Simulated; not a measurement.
# SmAs, PBEsol +U: a self-consistent calculation at fixed positions

Program: an electronic-structure code (development build), plane waves with its own PAW datasets. The cell is a known structure type with other elements put in, then strained and with its atoms displaced. It was generated, and needn't be a real material.

## Input

Lengths are in Å, energies in eV and positions fractional. Keys for the starting density, mixing and convergence are left out.

```yaml
crystal:
  lattice:
    - [0.064261, 2.98999, 2.972605]
    - [3.070513, -0.015158, 3.052025]
    - [3.048623, 3.047519, 0.006732]
  atoms:
    - { symbol: Sm, position: [0.522648, 0.549325, 0.498928] }
    - { symbol: As, position: [0.078455, 0.949009, 0.995667] }
kpoints:
  mp_grid: { grid: [5, 5, 5], shift: [0.0, 0.5, 0.5] }
magnetization:
  spin_polarized: false
scf:
  occupations: { method: fermi_dirac }
hamiltonian:
  pseudopotentials: { kind: paw }
  xc: pbesol
  hubbard:
    projectors: all-electron-ortho-atomic
    sites: [{ species: Sm, l: f, u_eff: 2.94 }]
basis:
  ecutwfc: 420
```

## Result

- Free energy: -12954.0373 eV per cell, -6477.0186 eV per atom (its zero depends on the PAW datasets)
- Energy extrapolated to zero smearing: -12953.9729 eV per cell
- Valence electrons: 31
- k-points at the start of the run: 63
- Spin: not polarised

Electrons near each atom are the smooth valence density's integral over a sphere (radii in Å: Sm 1.40, As 1.40). The spheres may overlap, only waves up to 11 Å⁻¹ are summed, and the values aren't ionic charges.

| Atom | Electrons |
|---|---|
| Sm 1 | 13.70 |
| As 2 | 14.15 |

Eigenvalues of the Hubbard occupation matrices (for one spin):

- Sm 1 4f: 0.01 0.01 0.01 0.01 0.84 0.92 0.96

Long-wave Fourier components of the smooth valence density, as its integral over the cell times exp(-iG·r), in electrons:

| h k l | d, Å | Re | Im |
|---|---|---|---|
| 0 1 0 | 3.533 | 1.09 | 6.60 |
| 1 1 1 | 3.509 | 2.05 | 2.69 |
| 0 0 1 | 3.498 | 1.21 | 0.24 |
| 1 0 0 | 3.411 | 0.04 | -3.82 |
| 0 1 1 | 3.026 | 17.9 | 0.89 |
| 1 0 1 | 3.025 | 17.7 | -5.74 |
| 1 1 0 | 3.007 | 17.8 | -5.51 |
| 1 2 1 | 2.165 | 11.8 | -2.67 |
| 0 1 -1 | 2.159 | 12.9 | 0.40 |
| 1 1 2 | 2.155 | 12.8 | -3.36 |
| 1 -1 0 | 2.124 | 10.8 | -4.54 |
| 2 1 1 | 2.107 | 10.7 | -7.56 |
| 1 0 -1 | 2.103 | 12.0 | -4.55 |
| 1 2 2 | 1.842 | 3.12 | 4.31 |

This state isn't known to be the ground state.
